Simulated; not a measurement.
# Bi4Nd2Cu2, a composed functional: a self-consistent calculation at fixed positions

Program: an electronic-structure code (development build), plane waves with its own PAW datasets. The cell is a known structure type with other elements put in, then strained and with its atoms displaced. It was generated, and needn't be a real material.

## Input

Lengths are in Å, energies in eV and positions fractional. Keys for the starting density, mixing and convergence are left out.

```yaml
crystal:
  lattice:
    - [4.447406, -0.012646, 0.110894]
    - [-0.012646, 4.502453, -0.126417]
    - [0.237571, -0.270828, 9.781053]
  atoms:
    - { symbol: Bi, position: [0.223146, 0.220669, 0.826664] }
    - { symbol: Bi, position: [0.718059, 0.736661, 0.181362] }
    - { symbol: Nd, position: [0.727803, 0.75933, 0.758804] }
    - { symbol: Nd, position: [0.256933, 0.253434, 0.227468] }
    - { symbol: Bi, position: [0.7425, 0.261837, 0.515673] }
    - { symbol: Bi, position: [0.272902, 0.738831, 0.503327] }
    - { symbol: Cu, position: [0.823891, 0.312091, 0.006821] }
    - { symbol: Cu, position: [0.275644, 0.796616, 0.027112] }
kpoints:
  mp_grid: { grid: [4, 4, 2], shift: [0.0, 0.0, 0.5] }
magnetization:
  spin_polarized: false
scf:
  occupations: { method: cold, width: 0.0669 }
  lower_state_search: "off"
hamiltonian:
  pseudopotentials: { kind: paw }
  xc: { exchange: { slater: 0.28, rpw86: 0.72 }, correlation: pbe }
basis:
  ecutwfc: 420
```

## Result

- Free energy: -77212.5623 eV per cell, -9651.5703 eV per atom (its zero depends on the PAW datasets)
- Energy extrapolated to zero smearing: -77212.5520 eV per cell
- Valence electrons: 126
- k-points at the start of the run: 16
- Spin: not polarised

Electrons near each atom are the smooth valence density's integral over a sphere (radii in Å: Bi 1.40, Nd 1.40, Cu 1.40). The spheres may overlap, only waves up to 11 Å⁻¹ are summed, and the values aren't ionic charges.

| Atom | Electrons |
|---|---|
| Bi 1 | 13.03 |
| Bi 2 | 13.09 |
| Nd 3 | 11.59 |
| Nd 4 | 11.60 |
| Bi 5 | 12.94 |
| Bi 6 | 12.93 |
| Cu 7 | 18.63 |
| Cu 8 | 18.54 |

Long-wave Fourier components of the smooth valence density, as its integral over the cell times exp(-iG·r), in electrons:

| h k l | d, Å | Re | Im |
|---|---|---|---|
| 0 0 1 | 9.761 | 23.6 | -2.45 |
| 0 0 2 | 4.880 | 21.9 | -10.9 |
| 0 1 0 | 4.497 | -1.66 | 0.67 |
| 1 0 0 | 4.443 | 0.62 | -1.59 |
| 0 1 -1 | 4.173 | -2.94 | -3.57 |
| 1 0 1 | 4.121 | 4.17 | -0.03 |
| 0 1 1 | 4.001 | 3.91 | 1.59 |
| 1 0 -1 | 3.971 | 8.63 | -5.16 |
| 0 1 -2 | 3.403 | -17.1 | -2.34 |
| 1 0 2 | 3.369 | 12.9 | 1.39 |
| 0 0 3 | 3.254 | -9.58 | -5.61 |
| 0 1 2 | 3.219 | 9.37 | -0.02 |
| 1 0 -2 | 3.208 | -3.50 | -4.27 |
| 1 -1 0 | 3.167 | -15.8 | 1.98 |

This state isn't known to be the ground state.
